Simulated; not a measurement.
# Ge2Mn2Y, PBE with spin-orbit coupling: a self-consistent calculation at fixed positions

Program: an electronic-structure code (development build), plane waves with its own PAW datasets. The cell is a known structure type with other elements put in, then strained and with its atoms displaced. It was generated, and needn't be a real material.

## Input

Lengths are in Å, energies in eV and positions fractional. Keys for the starting density, mixing and convergence are left out.

```yaml
crystal:
  lattice:
    - [-0.014365, 4.006365, -0.024722]
    - [4.047801, -0.014365, -0.024458]
    - [2.049307, 2.028941, -5.335784]
  atoms:
    - { symbol: Ge, position: [0.346678, 0.380255, 0.222586] }
    - { symbol: Ge, position: [0.589842, 0.576853, 0.773632] }
    - { symbol: Mn, position: [0.738707, 0.195324, 0.479437] }
    - { symbol: Mn, position: [0.1975, 0.732028, 0.539058] }
    - { symbol: "Y", position: [0.036337, 0.06351, 0.015186] }
kpoints:
  mp_grid: { grid: [5, 5, 4], shift: [0.5, 0.5, 0.5] }
magnetization:
  noncollinear: true
  spin_orbit: true
scf:
  occupations: { method: fermi_dirac }
hamiltonian:
  pseudopotentials: { kind: paw_fr }
  xc: pbe
basis:
  ecutwfc: 420
```

## Result

- Free energy: -20237.7805 eV per cell, -4047.5561 eV per atom (its zero depends on the PAW datasets)
- Energy extrapolated to zero smearing: -20237.6462 eV per cell
- Valence electrons: 69
- k-points at the start of the run: 50
- Spin: spinor wavefunctions, with every site's spin moment under 0.01 μB

Electrons near each atom are the smooth valence density's integral over a sphere (radii in Å: Ge 1.40, Mn 1.40, Y 1.40). The spheres may overlap, only waves up to 11 Å⁻¹ are summed, and the values aren't ionic charges.

| Atom | Electrons |
|---|---|
| Ge 1 | 13.39 |
| Ge 2 | 13.48 |
| Mn 3 | 14.65 |
| Mn 4 | 14.61 |
| Y 5 | 9.05 |

Long-wave Fourier components of the smooth valence density, as the integral over the cell of the density times exp(-iG·r), in electrons:

| h k l | d, Å | Re | Im |
|---|---|---|---|
| 0 0 1 | 5.311 | -13.7 | 0.76 |
| 0 1 1 | 3.798 | -16.3 | -6.68 |
| 0 1 0 | 3.767 | -8.85 | -4.41 |
| 1 0 1 | 3.764 | -9.32 | -5.59 |
| 1 0 0 | 3.733 | -5.91 | -4.01 |
| 1 -1 0 | 2.858 | 3.94 | 2.62 |
| 1 1 1 | 2.837 | 2.81 | -4.07 |
| 0 1 2 | 2.681 | 23.4 | 0.17 |
| 1 0 2 | 2.669 | 7.65 | -0.39 |
| 0 0 2 | 2.655 | 4.86 | -3.33 |
| 0 1 -1 | 2.649 | 13.4 | 0.01 |
| 1 0 -1 | 2.637 | 8.58 | -0.24 |
| 1 1 2 | 2.521 | 21.3 | 3.09 |
| 1 -1 1 | 2.517 | 27.7 | -0.87 |

A later search on this cell and these settings reached a state 173 meV per atom lower, so the state above isn't the ground state.
